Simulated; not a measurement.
# V2Te2, PBE: a self-consistent calculation at fixed positions

Program: an electronic-structure code (development build), plane waves with its own PAW datasets. The cell is a known structure type with other elements put in, then strained and with its atoms displaced. It was generated, and needn't be a real material.

## Input

Lengths are in Å, energies in eV and positions fractional. Keys for the starting density, mixing and convergence are left out.

```yaml
crystal:
  lattice:
    - [4.123606, -0.017166, -0.122132]
    - [-2.07667, 3.217305, 0.273244]
    - [-0.186903, 0.374937, 6.144576]
  atoms:
    - { symbol: V, position: [0.018448, 0.029084, 0.99913] }
    - { symbol: V, position: [0.059832, 0.027335, 0.490176] }
    - { symbol: Te, position: [0.343852, 0.695216, 0.26103] }
    - { symbol: Te, position: [0.640527, 0.310951, 0.751261] }
kpoints:
  mp_grid: { grid: [5, 6, 3], shift: [0.5, 0.0, 0.0] }
magnetization:
  spin_polarized: false
scf:
  occupations: { method: methfessel_paxton, width: 0.0347 }
  lower_state_search: "off"
hamiltonian:
  pseudopotentials: { kind: paw }
  xc: pbe
basis:
  ecutwfc: 420
```

## Result

- Free energy: -19783.8155 eV per cell, -4945.9539 eV per atom (its zero depends on the PAW datasets)
- Energy extrapolated to zero smearing: -19783.8157 eV per cell
- Valence electrons: 58
- k-points at the start of the run: 46
- Spin: not polarised

Electrons near each atom are the smooth valence density's integral over a sphere (radii in Å: V 1.40, Te 1.40). The spheres may overlap, only waves up to 11 Å⁻¹ are summed, and the values aren't ionic charges.

| Atom | Electrons |
|---|---|
| V 1 | 12.14 |
| V 2 | 12.35 |
| Te 3 | 14.37 |
| Te 4 | 14.33 |

Long-wave Fourier components of the smooth valence density, as the integral over the cell of the density times exp(-iG·r), in electrons:

| h k l | d, Å | Re | Im |
|---|---|---|---|
| 0 0 1 | 6.098 | -0.83 | -0.62 |
| 1 -1 0 | 3.465 | 6.87 | -2.05 |
| 1 0 0 | 3.455 | 5.13 | -5.10 |
| 0 1 0 | 3.190 | 10.2 | -2.98 |
| 1 -1 -1 | 3.179 | -15.9 | 1.11 |
| 0 0 2 | 3.049 | -2.17 | 2.64 |
| 1 0 1 | 3.030 | -14.5 | 1.54 |
| 0 1 1 | 2.986 | 17.5 | -1.56 |
| 1 0 -1 | 2.982 | 15.9 | 3.95 |
| 1 -1 1 | 2.870 | 15.5 | 2.20 |
| 0 1 -1 | 2.690 | -15.5 | 0.04 |
| 1 -1 -2 | 2.437 | 22.6 | -0.60 |
| 0 1 2 | 2.358 | 17.9 | -1.93 |
| 1 0 2 | 2.308 | 22.2 | -2.63 |

This state isn't known to be the ground state.
